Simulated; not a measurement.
# C4Tb2, PBE +U: a self-consistent calculation at fixed positions

Program: an electronic-structure code (development build), plane waves with its own PAW datasets. The cell is strained, with displaced atoms. It was generated, and needn't be a real material.

## Input

Lengths are in Å, energies in eV and positions fractional. Keys for the starting density, mixing and convergence are left out.

```yaml
crystal:
  lattice:
    - [-1.792604, 5.604281, 3.307966]
    - [3.718253, 0.040731, 0.006431]
    - [1.874066, 1.864859, -3.253936]
  atoms:
    - { symbol: C, position: [0.198119, 0.387295, 0.420349] }
    - { symbol: C, position: [0.700141, 0.358366, 0.918646] }
    - { symbol: C, position: [0.297664, 0.610954, 0.088845] }
    - { symbol: C, position: [0.799187, 0.596177, 0.600512] }
    - { symbol: Tb, position: [0.007016, 0.995369, 0.998277], spin: 6.0 }
    - { symbol: Tb, position: [0.495438, 0.993831, 0.49434], spin: -6.0 }
kpoints:
  mp_grid: { grid: [3, 6, 5], shift: [0.5, 0.5, 0.5] }
magnetization:
  spin_polarized: true
scf:
  occupations: { method: gaussian, width: 0.0156 }
hamiltonian:
  pseudopotentials: { kind: paw }
  xc: pbe
  hubbard:
    projectors: all-electron-ortho-atomic
    sites: [{ species: Tb, l: f, u: 6.09, j: 0.6 }]
basis:
  ecutwfc: 420
```

## Result

- Free energy: -20890.8807 eV per cell, -3481.8135 eV per atom (its zero depends on the PAW datasets)
- Energy extrapolated to zero smearing: -20890.8806 eV per cell
- Valence electrons: 54
- k-points at the start of the run: 45
- Spin: collinear
- Total spin moment of the cell: about 0.0 μB

Electrons near each atom are the smooth valence density's integral over a sphere (radii in Å: C 1.06, Tb 1.40). The spheres may overlap, only waves up to 11 Å⁻¹ are summed, and the values aren't ionic charges. The spin moments are the program's own, from other spheres that don't overlap.

| Atom | Electrons | Spin moment, μB |
|---|---|---|
| C 1 | 3.97 | -0.01 |
| C 2 | 4.02 | 0.01 |
| C 3 | 3.97 | 0.01 |
| C 4 | 4.02 | -0.01 |
| Tb 5 | 16.66 | 5.96 |
| Tb 6 | 16.65 | -5.97 |

Long-wave Fourier components of the smooth valence density, as its integral over the cell times exp(-iG·r), in electrons:

| h k l | d, Å | Re | Im |
|---|---|---|---|
| 1 0 0 | 6.525 | 0.07 | -1.22 |
| 0 0 1 | 3.743 | 0.11 | -0.12 |
| 1 0 -1 | 3.270 | 26.3 | -0.66 |
| 2 0 0 | 3.263 | 16.0 | -0.50 |
| 0 1 1 | 3.245 | 0.56 | -0.53 |
| 0 1 0 | 3.236 | 16.7 | 0.28 |
| 1 -1 -1 | 3.228 | 15.9 | -1.37 |
| 1 0 1 | 3.223 | 16.5 | 0.66 |
| 1 -1 0 | 3.197 | -0.72 | -0.62 |
| 1 1 0 | 2.672 | 0.27 | -0.68 |
| 1 1 1 | 2.664 | 29.0 | 1.33 |
| 2 -1 -1 | 2.635 | -0.40 | -1.44 |
| 2 -1 0 | 2.606 | 28.2 | -1.47 |
| 2 0 -1 | 2.480 | -0.05 | -0.98 |

This state isn't known to be the ground state. An open f shell has many self-consistent states, and a run often ends in a higher one.
